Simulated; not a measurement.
# N2, PBE: a self-consistent calculation at fixed positions

Program: an electronic-structure code (development build), plane waves with its own PAW datasets. The system is an isolated atom, molecule or cluster in a periodic box.

## Input

Lengths are in Å, energies in eV and positions fractional. Keys for the starting density, mixing and convergence are left out.

```yaml
crystal:
  lattice:
    - [7.81068, 0.0, 0.0]
    - [0.0, 6.376336, 0.0]
    - [0.0, 0.0, 6.583789]
  atoms:
    - { symbol: "N", position: [0.768482, 0.993583, 0.094496] }
    - { symbol: "N", position: [0.917186, 0.091078, 0.230328] }
kpoints:
  mp_grid: { grid: [1, 1, 1], shift: [0.0, 0.0, 0.0] }
magnetization:
  spin_polarized: false
scf:
  occupations: { method: fermi_dirac }
  lower_state_search: "off"
hamiltonian:
  pseudopotentials: { kind: paw }
  xc: pbe
basis:
  ecutwfc: 420
```

## Result

- Free energy: -761.8710 eV per cell, -380.9355 eV per atom (its zero depends on the PAW datasets)
- Energy extrapolated to zero smearing: -761.8710 eV per cell
- Valence electrons: 10
- k-points at the start of the run: 1
- Spin: not polarised

Electrons near each atom are the smooth valence density's integral over a sphere (radii in Å: N 1.02). The spheres may overlap, only waves up to 11 Å⁻¹ are summed, and the values aren't ionic charges.

| Atom | Electrons |
|---|---|
| N 1 | 4.27 |
| N 2 | 4.27 |

Long-wave Fourier components of the smooth valence density, as its integral over the cell times exp(-iG·r), in electrons:

| h k l | d, Å | Re | Im |
|---|---|---|---|
| 1 0 0 | 7.811 | 4.56 | 6.92 |
| 0 0 1 | 6.584 | 4.29 | -6.99 |
| 0 1 0 | 6.376 | 8.24 | -2.24 |
| 1 0 1 | 5.034 | 5.25 | -0.17 |
| 1 0 -1 | 5.034 | -3.55 | 7.60 |
| 1 1 0 | 4.939 | 4.47 | 3.94 |
| 1 -1 0 | 4.939 | 2.57 | 7.82 |
| 0 1 1 | 4.580 | 1.69 | -5.77 |
| 0 1 -1 | 4.580 | 5.86 | 5.51 |
| 1 1 1 | 3.951 | 2.61 | -0.81 |
| 1 1 -1 | 3.951 | -1.21 | 7.01 |
| 1 -1 1 | 3.951 | 6.12 | 1.45 |
| 1 -1 -1 | 3.951 | -4.72 | 5.57 |
| 2 0 0 | 3.905 | -1.75 | 4.09 |

This state isn't known to be the ground state.
